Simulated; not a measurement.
# S4K2Co2, r2SCAN: a self-consistent calculation at fixed positions

Program: an electronic-structure code (development build), plane waves with its own PAW datasets. The cell is a known structure type with other elements put in, at an estimated volume. It was generated, and needn't be a real material.

## Input

Lengths are in Å, energies in eV and positions fractional. Keys for the starting density, mixing and convergence are left out.

```yaml
crystal:
  lattice:
    - [0.0, 0.0, 5.75772279]
    - [6.66403192, 0.0, 0.0]
    - [3.33201546, 5.77371699, -2.87886139]
  atoms:
    - { symbol: S, position: [0.865, 0.085, 0.23] }
    - { symbol: S, position: [0.635, 0.915, 0.77] }
    - { symbol: S, position: [0.135, 0.315, 0.77] }
    - { symbol: S, position: [0.365, 0.685, 0.23] }
    - { symbol: K, position: [0.28, 0.72, 0.56] }
    - { symbol: K, position: [0.72, 0.28, 0.44] }
    - { symbol: Co, position: [0.0, 0.0, 0.0], spin: 3.0 }
    - { symbol: Co, position: [0.5, 0.0, 0.0], spin: 3.0 }
kpoints:
  mp_grid: { grid: [4, 3, 3], shift: [0.5, 0.0, 0.0] }
magnetization:
  spin_polarized: true
scf:
  occupations: { method: fermi_dirac }
hamiltonian:
  pseudopotentials: { kind: paw }
  xc: r2scan
basis:
  ecutwfc: 500
```

## Result

- Free energy: -16974.8083 eV per cell, -2121.8510 eV per atom (its zero depends on the PAW datasets)
- Energy extrapolated to zero smearing: -16974.7946 eV per cell
- Valence electrons: 76
- k-points at the start of the run: 12
- Spin: collinear
- Total spin moment of the cell: about 8.0 μB

Electrons near each atom are the smooth valence density's integral over a sphere (radii in Å: S 1.32, K 1.40, Co 1.39). The spheres may overlap, only waves up to 11 Å⁻¹ are summed, and the values aren't ionic charges. The spin moments are the program's own, from other spheres that don't overlap.

| Atom | Electrons | Spin moment, μB |
|---|---|---|
| S 1 | 5.31 | 0.41 |
| S 2 | 5.31 | 0.41 |
| S 3 | 5.31 | 0.41 |
| S 4 | 5.31 | 0.41 |
| K 5 | 8.00 | 0.03 |
| K 6 | 8.00 | 0.03 |
| Co 7 | 16.29 | 2.65 |
| Co 8 | 16.25 | 2.68 |

Long-wave Fourier components of the smooth valence density, as its integral over the cell times exp(-iG·r), in electrons:

| h k l | d, Å | Re | Im |
|---|---|---|---|
| 0 0 1 | 5.774 | 19.4 | 0.00 |
| 0 1 0 | 5.772 | 32.4 | 0.00 |
| 0 1 1 | 5.772 | 32.4 | 0.00 |
| 1 0 0 | 5.153 | -2.60 | 0.00 |
| 1 0 -1 | 5.153 | -2.60 | 0.00 |
| 1 1 0 | 4.357 | 13.0 | 0.00 |
| 1 -1 -1 | 4.357 | 13.0 | 0.00 |
| 1 1 -1 | 3.478 | -10.6 | 12.5 |
| 1 -1 0 | 3.478 | -10.6 | 12.5 |
| 1 1 1 | 3.478 | -10.6 | -12.5 |
| 1 -1 -2 | 3.478 | -10.6 | -12.5 |
| 0 1 2 | 3.333 | 29.6 | 0.00 |
| 0 1 -1 | 3.333 | 29.6 | 0.00 |
| 0 2 1 | 3.332 | 27.2 | 0.00 |

This state isn't known to be the ground state.
